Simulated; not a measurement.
# Sb2Pb5Cl, a composed functional: a self-consistent calculation at fixed positions

Program: an electronic-structure code (development build), plane waves with its own PAW datasets. The cell is a crystal's, with a point defect. It was generated, and needn't be a real material.

## Input

Lengths are in Å, energies in eV and positions fractional. Keys for the starting density, mixing and convergence are left out.

```yaml
crystal:
  lattice:
    - [9.431039, 0.01482, -0.044421]
    - [0.00741, 4.71571, 0.004375]
    - [-0.022211, 0.004375, 4.718989]
  atoms:
    - { symbol: Sb, position: [0.013605, 0.969729, 0.929495] }
    - { symbol: Sb, position: [0.48748, 0.992311, 0.970455] }
    - { symbol: Pb, position: [0.990521, 0.514702, 0.462011] }
    - { symbol: Pb, position: [0.5021, 0.472533, 0.490437] }
    - { symbol: Pb, position: [0.25524, 0.062525, 0.505613] }
    - { symbol: Pb, position: [0.739248, 0.966803, 0.587394] }
    - { symbol: Pb, position: [0.248549, 0.489367, 0.92059] }
    - { symbol: Cl, position: [0.758883, 0.525696, 0.016319] }
kpoints:
  mp_grid: { grid: [2, 4, 4], shift: [0.5, 0.5, 0.5] }
magnetization:
  spin_polarized: false
scf:
  occupations: { method: fermi_dirac }
  lower_state_search: "off"
hamiltonian:
  pseudopotentials: { kind: paw }
  xc: { exchange: { slater: 0.53, b88: 0.47 }, correlation: vwn5 }
basis:
  ecutwfc: 420
```

## Result

- Free energy: -73017.7545 eV per cell, -9127.2193 eV per atom (its zero depends on the PAW datasets)
- Energy extrapolated to zero smearing: -73017.6750 eV per cell
- Valence electrons: 107
- k-points at the start of the run: 16
- Spin: not polarised

Electrons near each atom are the smooth valence density's integral over a sphere (radii in Å: Sb 1.40, Pb 1.40, Cl 1.28). The spheres may overlap, only waves up to 11 Å⁻¹ are summed, and the values aren't ionic charges.

| Atom | Electrons |
|---|---|
| Sb 1 | 13.14 |
| Sb 2 | 13.14 |
| Pb 3 | 12.02 |
| Pb 4 | 12.05 |
| Pb 5 | 12.17 |
| Pb 6 | 12.02 |
| Pb 7 | 12.15 |
| Cl 8 | 6.21 |

Long-wave Fourier components of the smooth valence density, as its integral over the cell times exp(-iG·r), in electrons:

| h k l | d, Å | Re | Im |
|---|---|---|---|
| 1 0 0 | 9.431 | -0.86 | -7.82 |
| 0 0 1 | 4.719 | -3.36 | 14.4 |
| 0 1 0 | 4.716 | 6.77 | 0.26 |
| 2 0 0 | 4.715 | 7.46 | 0.49 |
| 1 0 -1 | 4.236 | -0.52 | -5.31 |
| 1 1 0 | 4.223 | -8.67 | 7.10 |
| 1 -1 0 | 4.213 | 5.49 | -1.30 |
| 1 0 1 | 4.204 | 1.81 | -4.01 |
| 2 0 -1 | 3.351 | 4.40 | 4.67 |
| 2 1 0 | 3.340 | -0.34 | 1.24 |
| 0 1 1 | 3.339 | 7.15 | 13.9 |
| 0 1 -1 | 3.333 | 9.55 | -4.62 |
| 2 -1 0 | 3.329 | -1.26 | -4.71 |
| 2 0 1 | 3.320 | 7.01 | -4.65 |

This state isn't known to be the ground state.
